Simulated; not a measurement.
# Sr2InNbO6, LDA with spin-orbit coupling: a self-consistent calculation at fixed positions

Program: an electronic-structure code (development build), plane waves with its own PAW datasets. The cell is a known structure type with other elements put in, at an estimated volume. It was generated, and needn't be a real material.

## Input

Lengths are in Å, energies in eV and positions fractional. Keys for the starting density, mixing and convergence are left out.

```yaml
crystal:
  lattice:
    - [-2.905517, 2.898882, 4.093657]
    - [2.892649, -2.898882, 4.093657]
    - [2.905517, 2.898882, -4.093657]
  atoms:
    - { symbol: Sr, position: [0.249, 0.751, 0.502] }
    - { symbol: Sr, position: [0.751, 0.249, 0.498] }
    - { symbol: In, position: [0.0, 0.0, 0.0] }
    - { symbol: Nb, position: [0.5, 0.5, 0.0] }
    - { symbol: O, position: [0.251, 0.288, 0.037] }
    - { symbol: O, position: [0.749, 0.712, 0.963] }
    - { symbol: O, position: [0.2023, 0.2323, 0.502] }
    - { symbol: O, position: [0.2697, 0.7677, 0.97] }
    - { symbol: O, position: [0.7977, 0.7677, 0.498] }
    - { symbol: O, position: [0.7303, 0.2323, 0.03] }
kpoints:
  mp_grid: { grid: [4, 4, 5], shift: [0.0, 0.5, 0.0] }
magnetization:
  noncollinear: true
  spin_orbit: true
scf:
  occupations: { method: fermi_dirac }
hamiltonian:
  pseudopotentials: { kind: paw_fr }
  xc: lda
basis:
  ecutwfc: 420
```

## Result

- Free energy: -20134.8686 eV per cell, -2013.4869 eV per atom (its zero depends on the PAW datasets)
- Energy extrapolated to zero smearing: -20134.8686 eV per cell
- Valence electrons: 82
- k-points at the start of the run: 40
- Spin: spinor wavefunctions, with every site's spin moment under 0.01 μB

Electrons near each atom are the smooth valence density's integral over a sphere (radii in Å: Sr 1.40, In 1.40, Nb 1.40, O 0.95). The spheres may overlap, only waves up to 11 Å⁻¹ are summed, and the values aren't ionic charges.

| Atom | Electrons |
|---|---|
| Sr 1 | 8.01 |
| Sr 2 | 8.01 |
| In 3 | 12.09 |
| Nb 4 | 11.62 |
| O 5 | 5.67 |
| O 6 | 5.67 |
| O 7 | 5.67 |
| O 8 | 5.67 |
| O 9 | 5.67 |
| O 10 | 5.67 |

Long-wave Fourier components of the smooth valence density, as the integral over the cell of the density times exp(-iG·r), in electrons:

| h k l | d, Å | Re | Im |
|---|---|---|---|
| 1 0 -1 | 4.735 | -4.02 | 0.00 |
| 0 1 -1 | 4.731 | 2.47 | 0.00 |
| 1 0 0 | 4.731 | 2.47 | 0.00 |
| 0 1 0 | 4.728 | 0.48 | 0.00 |
| 0 0 1 | 4.100 | 15.5 | 0.00 |
| 1 -1 0 | 4.100 | 15.5 | 0.00 |
| 1 1 -1 | 4.094 | 14.0 | 0.00 |
| 1 -1 -1 | 2.899 | 13.1 | 0.00 |
| 1 -1 1 | 2.899 | 13.9 | 0.00 |
| 1 1 -2 | 2.898 | 13.1 | 0.00 |
| 2 0 -1 | 2.898 | 13.1 | 0.00 |
| 0 2 -1 | 2.895 | 14.4 | 0.00 |
| 1 1 0 | 2.895 | 14.4 | 0.00 |
| 1 0 -2 | 2.473 | 3.51 | 0.00 |

This state isn't known to be the ground state.
